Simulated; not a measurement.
# W2C2, r2SCAN: a self-consistent calculation at fixed positions

Program: an electronic-structure code (development build), plane waves with its own PAW datasets. The cell is strained, with displaced atoms. It was generated, and needn't be a real material.

## Input

Lengths are in Å, energies in eV and positions fractional. Keys for the starting density, mixing and convergence are left out.

```yaml
crystal:
  lattice:
    - [2.926656, 0.008972, -0.000648]
    - [-1.455558, 2.498116, 0.004676]
    - [-0.001266, 0.009817, 5.7184]
  atoms:
    - { symbol: W, position: [0.044976, 0.042997, 0.98168] }
    - { symbol: W, position: [0.916361, 0.961193, 0.494457] }
    - { symbol: C, position: [0.648307, 0.343277, 0.252963] }
    - { symbol: C, position: [0.684849, 0.363901, 0.721631] }
kpoints:
  mp_grid: { grid: [7, 7, 3], shift: [0.0, 0.5, 0.0] }
magnetization:
  spin_polarized: false
scf:
  occupations: { method: gaussian, width: 0.0329 }
  lower_state_search: "off"
hamiltonian:
  pseudopotentials: { kind: paw }
  xc: r2scan
basis:
  ecutwfc: 500
```

## Result

- Free energy: -21297.6326 eV per cell, -5324.4081 eV per atom (its zero depends on the PAW datasets)
- Energy extrapolated to zero smearing: -21297.6321 eV per cell
- Valence electrons: 36
- k-points at the start of the run: 74
- Spin: not polarised

Electrons near each atom are the smooth valence density's integral over a sphere (radii in Å: W 1.40, C 1.06). The spheres may overlap, only waves up to 11 Å⁻¹ are summed, and the values aren't ionic charges.

| Atom | Electrons |
|---|---|
| W 1 | 12.77 |
| W 2 | 13.22 |
| C 3 | 4.06 |
| C 4 | 4.21 |

Long-wave Fourier components of the smooth valence density, as its integral over the cell times exp(-iG·r), in electrons:

| h k l | d, Å | Re | Im |
|---|---|---|---|
| 0 0 1 | 5.718 | -0.76 | 0.86 |
| 0 0 2 | 2.859 | 9.28 | 1.36 |
| 1 0 0 | 2.533 | 8.80 | 4.62 |
| 1 -1 0 | 2.520 | 9.93 | -1.93 |
| 0 1 0 | 2.503 | 8.83 | -3.09 |
| 1 0 1 | 2.317 | 0.56 | -3.57 |
| 1 0 -1 | 2.315 | 0.45 | -5.08 |
| 1 -1 -1 | 2.308 | 0.32 | -1.44 |
| 1 -1 1 | 2.304 | 0.28 | -0.89 |
| 0 1 1 | 2.296 | 0.22 | -2.07 |
| 0 1 -1 | 2.290 | 0.11 | -2.51 |
| 0 0 3 | 1.906 | 0.49 | 0.99 |
| 1 0 2 | 1.897 | 7.70 | 0.08 |
| 1 0 -2 | 1.895 | 6.83 | -2.11 |

This state isn't known to be the ground state.
